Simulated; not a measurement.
# Ge4La4Au4, PBE: a self-consistent calculation at fixed positions

Program: an electronic-structure code (development build), plane waves with its own PAW datasets. The cell is a known structure type with other elements put in, at an estimated volume. It was generated, and needn't be a real material.

## Input

Lengths are in Å, energies in eV and positions fractional. Keys for the starting density, mixing and convergence are left out.

```yaml
crystal:
  lattice:
    - [6.647757, 0.0, 0.0]
    - [0.0, 6.647757, 0.0]
    - [0.0, 0.0, 6.647757]
  atoms:
    - { symbol: Ge, position: [0.844, 0.844, 0.844] }
    - { symbol: Ge, position: [0.656, 0.156, 0.344] }
    - { symbol: Ge, position: [0.344, 0.656, 0.156] }
    - { symbol: Ge, position: [0.156, 0.344, 0.656] }
    - { symbol: La, position: [0.138, 0.138, 0.138] }
    - { symbol: La, position: [0.362, 0.862, 0.638] }
    - { symbol: La, position: [0.638, 0.362, 0.862] }
    - { symbol: La, position: [0.862, 0.638, 0.362] }
    - { symbol: Au, position: [0.41, 0.41, 0.41] }
    - { symbol: Au, position: [0.09, 0.59, 0.91] }
    - { symbol: Au, position: [0.91, 0.09, 0.59] }
    - { symbol: Au, position: [0.59, 0.91, 0.09] }
kpoints:
  mp_grid: { grid: [3, 3, 3], shift: [0.0, 0.0, 0.0] }
magnetization:
  spin_polarized: false
scf:
  occupations: { method: fermi_dirac, width: 0.0261 }
  lower_state_search: "off"
hamiltonian:
  pseudopotentials: { kind: paw }
  xc: pbe
basis:
  ecutwfc: 420
```

## Result

- Free energy: -94783.8397 eV per cell, -7898.6533 eV per atom (its zero depends on the PAW datasets)
- Energy extrapolated to zero smearing: -94783.8226 eV per cell
- Valence electrons: 176
- k-points at the start of the run: 4
- Spin: not polarised

Electrons near each atom are the smooth valence density's integral over a sphere (radii in Å: Ge 1.40, La 1.40, Au 1.40). The spheres may overlap, only waves up to 11 Å⁻¹ are summed, and the values aren't ionic charges.

| Atom | Electrons |
|---|---|
| Ge 1 | 13.32 |
| Ge 2 | 13.32 |
| Ge 3 | 13.32 |
| Ge 4 | 13.32 |
| La 5 | 8.13 |
| La 6 | 8.13 |
| La 7 | 8.13 |
| La 8 | 8.13 |
| Au 9 | 18.14 |
| Au 10 | 18.14 |
| Au 11 | 18.14 |
| Au 12 | 18.14 |

Long-wave Fourier components of the smooth valence density, as the integral over the cell of the density times exp(-iG·r), in electrons:

| h k l | d, Å | Re | Im |
|---|---|---|---|
| 0 1 1 | 4.701 | 0.00 | 36.1 |
| 0 1 -1 | 4.701 | 0.00 | 36.1 |
| 1 0 1 | 4.701 | 0.00 | 36.1 |
| 1 0 -1 | 4.701 | 0.00 | -36.1 |
| 1 1 0 | 4.701 | 0.00 | 36.1 |
| 1 -1 0 | 4.701 | 0.00 | 36.1 |
| 1 1 1 | 3.838 | -20.1 | -6.58 |
| 1 1 -1 | 3.838 | -20.1 | 6.58 |
| 1 -1 1 | 3.838 | -20.1 | 6.58 |
| 1 -1 -1 | 3.838 | -20.1 | -6.58 |
| 0 0 2 | 3.324 | 3.04 | 0.00 |
| 0 2 0 | 3.324 | 3.04 | 0.00 |
| 2 0 0 | 3.324 | 3.04 | 0.00 |
| 0 1 2 | 2.973 | 0.00 | -25.5 |

This state isn't known to be the ground state.
